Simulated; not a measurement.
# NCl6K2, PBEsol: a self-consistent calculation at fixed positions

Program: an electronic-structure code (development build), plane waves with its own PAW datasets. The cell is a known structure type with other elements put in, then strained and with its atoms displaced. It was generated, and needn't be a real material.

## Input

Lengths are in Å, energies in eV and positions fractional. Keys for the starting density, mixing and convergence are left out.

```yaml
crystal:
  lattice:
    - [0.121322, 4.757084, 4.835232]
    - [4.853592, 0.074045, 4.882509]
    - [4.830016, 4.780784, 0.097621]
  atoms:
    - { symbol: "N", position: [0.98849, 0.979711, 0.031489] }
    - { symbol: Cl, position: [0.763395, 0.274007, 0.237443] }
    - { symbol: Cl, position: [0.186366, 0.821304, 0.261229] }
    - { symbol: Cl, position: [0.191213, 0.731973, 0.827518] }
    - { symbol: Cl, position: [0.792204, 0.221683, 0.736986] }
    - { symbol: Cl, position: [0.232669, 0.220274, 0.769567] }
    - { symbol: Cl, position: [0.751635, 0.755658, 0.242313] }
    - { symbol: K, position: [0.23908, 0.256518, 0.245954] }
    - { symbol: K, position: [0.714261, 0.76896, 0.740572] }
kpoints:
  mp_grid: { grid: [4, 3, 4], shift: [0.0, 0.0, 0.0] }
magnetization:
  spin_polarized: false
scf:
  occupations: { method: fermi_dirac }
  lower_state_search: "off"
hamiltonian:
  pseudopotentials: { kind: paw }
  xc: pbesol
basis:
  ecutwfc: 420
```

## Result

- Free energy: -9778.4806 eV per cell, -1086.4978 eV per atom (its zero depends on the PAW datasets)
- Energy extrapolated to zero smearing: -9778.3666 eV per cell
- Valence electrons: 65
- k-points at the start of the run: 26
- Spin: not polarised

Electrons near each atom are the smooth valence density's integral over a sphere (radii in Å: N 1.02, Cl 1.28, K 1.40). The spheres may overlap, only waves up to 11 Å⁻¹ are summed, and the values aren't ionic charges.

| Atom | Electrons |
|---|---|
| N 1 | 4.20 |
| Cl 2 | 6.03 |
| Cl 3 | 6.09 |
| Cl 4 | 6.06 |
| Cl 5 | 6.04 |
| Cl 6 | 6.04 |
| Cl 7 | 6.05 |
| K 8 | 7.82 |
| K 9 | 7.81 |

Long-wave Fourier components of the smooth valence density, as its integral over the cell times exp(-iG·r), in electrons:

| h k l | d, Å | Re | Im |
|---|---|---|---|
| 1 1 1 | 5.625 | 4.54 | 0.29 |
| 0 1 0 | 5.509 | 8.01 | -0.01 |
| 0 0 1 | 5.475 | 7.12 | -1.49 |
| 1 0 0 | 5.438 | 10.0 | 0.88 |
| 1 1 0 | 4.808 | 0.43 | -0.92 |
| 0 1 1 | 4.779 | 0.53 | 1.72 |
| 1 0 1 | 4.731 | 1.61 | -4.32 |
| 1 2 1 | 3.442 | 6.10 | -1.21 |
| 1 1 2 | 3.397 | 6.68 | 4.11 |
| 2 1 1 | 3.389 | 5.92 | 2.39 |
| 0 1 -1 | 3.355 | 5.74 | 1.22 |
| 1 0 -1 | 3.340 | 6.96 | -0.55 |
| 1 -1 0 | 3.328 | 7.78 | -0.43 |
| 2 2 1 | 2.932 | -2.62 | -0.03 |

This state isn't known to be the ground state.
